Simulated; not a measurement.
# O4Ag2K2Na4, a composed functional: a self-consistent calculation at fixed positions

Program: an electronic-structure code (development build), plane waves with its own PAW datasets. The cell is a known structure type with other elements put in, at an estimated volume, with no exact symmetry. It was generated, and needn't be a real material.

## Input

Lengths are in Å, energies in eV and positions fractional. Keys for the starting density, mixing and convergence are left out.

```yaml
crystal:
  lattice:
    - [10.13251798, 0.04252537, -0.02479773]
    - [0.02268897, 5.42331029, 0.02323792]
    - [-0.00967142, 0.01698681, 3.96783162]
  atoms:
    - { symbol: O, position: [0.138945, 0.750443, 0.02933] }
    - { symbol: O, position: [0.85271, 0.231243, 0.002983] }
    - { symbol: O, position: [0.649617, 0.748227, 0.462347] }
    - { symbol: O, position: [0.356208, 0.283299, 0.48714] }
    - { symbol: Ag, position: [0.000608, 0.99103, 0.967195] }
    - { symbol: Ag, position: [0.498361, 0.488065, 0.506062] }
    - { symbol: K, position: [0.999634, 0.515873, 0.488286] }
    - { symbol: K, position: [0.48885, 0.989903, 0.979797] }
    - { symbol: Na, position: [0.276061, 0.396288, 0.983868] }
    - { symbol: Na, position: [0.742843, 0.60719, 0.985227] }
    - { symbol: Na, position: [0.756687, 0.102596, 0.474974] }
    - { symbol: Na, position: [0.246841, 0.887305, 0.476463] }
kpoints:
  mp_grid: { grid: [2, 4, 5], shift: [0.5, 0.0, 0.0] }
magnetization:
  spin_polarized: false
scf:
  occupations: { method: cold, width: 0.0135 }
  lower_state_search: "off"
hamiltonian:
  pseudopotentials: { kind: paw }
  xc:
    exchange: { pbe: { weight: 1.0, kappa: 1.115, mu: 0.2414 } }
    correlation: lyp
basis:
  ecutwfc: 420
```

## Result

- Free energy: -26567.2662 eV per cell, -2213.9389 eV per atom (its zero depends on the PAW datasets)
- Energy extrapolated to zero smearing: -26567.2662 eV per cell
- Valence electrons: 116
- k-points at the start of the run: 20
- Spin: not polarised

Electrons near each atom are the smooth valence density's integral over a sphere (radii in Å: O 0.95, Ag 1.40, K 1.40, Na 1.40). The spheres may overlap, only waves up to 11 Å⁻¹ are summed, and the values aren't ionic charges.

| Atom | Electrons |
|---|---|
| O 1 | 5.65 |
| O 2 | 5.62 |
| O 3 | 5.59 |
| O 4 | 5.72 |
| Ag 5 | 18.45 |
| Ag 6 | 18.53 |
| K 7 | 7.89 |
| K 8 | 7.88 |
| Na 9 | 8.48 |
| Na 10 | 8.42 |
| Na 11 | 8.47 |
| Na 12 | 8.38 |

Long-wave Fourier components of the smooth valence density, as its integral over the cell times exp(-iG·r), in electrons:

| h k l | d, Å | Re | Im |
|---|---|---|---|
| 1 0 0 | 10.132 | -0.98 | -0.33 |
| 0 1 0 | 5.423 | -0.68 | 1.58 |
| 2 0 0 | 5.066 | 9.98 | 3.31 |
| 1 1 0 | 4.798 | 21.2 | 4.43 |
| 1 -1 0 | 4.765 | 20.8 | -1.74 |
| 0 0 1 | 3.968 | -0.17 | 0.41 |
| 2 1 0 | 3.718 | 22.3 | -0.97 |
| 1 0 -1 | 3.701 | 26.9 | -1.31 |
| 1 0 1 | 3.688 | 27.2 | 1.27 |
| 2 -1 0 | 3.687 | -22.4 | -1.22 |
| 3 0 0 | 3.377 | 3.34 | -3.64 |
| 0 1 1 | 3.215 | 18.3 | 1.94 |
| 0 1 -1 | 3.189 | 15.3 | 0.60 |
| 2 0 -1 | 3.131 | 1.92 | -3.46 |

This state isn't known to be the ground state.
